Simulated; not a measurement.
# N4Be4Ca2, PBE: a self-consistent calculation at fixed positions

Program: an electronic-structure code (development build), plane waves with its own PAW datasets. The cell is strained, with displaced atoms. It was generated, and needn't be a real material.

## Input

Lengths are in Å, energies in eV and positions fractional. Keys for the starting density, mixing and convergence are left out.

```yaml
crystal:
  lattice:
    - [-2.829289, 2.710422, 3.233118]
    - [2.855226, -2.801696, 3.32787]
    - [2.753895, 2.726301, -3.306903]
  atoms:
    - { symbol: "N", position: [0.373943, 0.84603, 0.192453] }
    - { symbol: "N", position: [0.812269, 0.644112, 0.478307] }
    - { symbol: "N", position: [0.684689, 0.176081, 0.835419] }
    - { symbol: "N", position: [0.180071, 0.361862, 0.530478] }
    - { symbol: Be, position: [0.883334, 0.397638, 0.246216] }
    - { symbol: Be, position: [0.345044, 0.07599, 0.443007] }
    - { symbol: Be, position: [0.097359, 0.612214, 0.734162] }
    - { symbol: Be, position: [0.609552, 0.849132, 0.48716] }
    - { symbol: Ca, position: [0.27341, 0.281771, 0.01026] }
    - { symbol: Ca, position: [0.724332, 0.763198, 0.964862] }
kpoints:
  mp_grid: { grid: [4, 4, 5], shift: [0.5, 0.0, 0.5] }
magnetization:
  spin_polarized: false
scf:
  occupations: { method: fermi_dirac }
  lower_state_search: "off"
hamiltonian:
  pseudopotentials: { kind: paw }
  xc: pbe
basis:
  ecutwfc: 420
```

## Result

- Free energy: -5549.4226 eV per cell, -554.9423 eV per atom (its zero depends on the PAW datasets)
- Energy extrapolated to zero smearing: -5549.4226 eV per cell
- Valence electrons: 48
- k-points at the start of the run: 40
- Spin: not polarised

Electrons near each atom are the smooth valence density's integral over a sphere (radii in Å: N 1.02, Be 1.31, Ca 1.40). The spheres may overlap, only waves up to 11 Å⁻¹ are summed, and the values aren't ionic charges.

| Atom | Electrons |
|---|---|
| N 1 | 5.25 |
| N 2 | 5.18 |
| N 3 | 5.04 |
| N 4 | 5.06 |
| Be 5 | 4.19 |
| Be 6 | 3.90 |
| Be 7 | 4.09 |
| Be 8 | 4.51 |
| Ca 9 | 8.68 |
| Ca 10 | 8.68 |

Long-wave Fourier components of the smooth valence density, as the integral over the cell of the density times exp(-iG·r), in electrons:

| h k l | d, Å | Re | Im |
|---|---|---|---|
| 0 1 0 | 4.277 | -2.03 | 0.29 |
| 1 0 -1 | 4.247 | -0.33 | -0.80 |
| 0 1 -1 | 4.242 | 0.67 | -0.47 |
| 1 0 0 | 4.129 | -3.25 | 0.92 |
| 1 -1 0 | 3.956 | 7.05 | 3.05 |
| 0 0 1 | 3.850 | 6.94 | 0.57 |
| 1 1 -1 | 3.280 | 6.14 | 1.73 |
| 1 -1 -1 | 2.804 | 5.53 | 0.58 |
| 1 -1 1 | 2.717 | 3.49 | 2.79 |
| 0 2 -1 | 2.556 | -13.8 | 3.80 |
| 1 1 -2 | 2.515 | -13.2 | 2.31 |
| 2 0 -1 | 2.494 | -12.6 | 2.43 |
| 1 1 0 | 2.479 | -13.1 | 0.28 |
| 1 -2 0 | 2.367 | -6.95 | -0.14 |

This state isn't known to be the ground state.
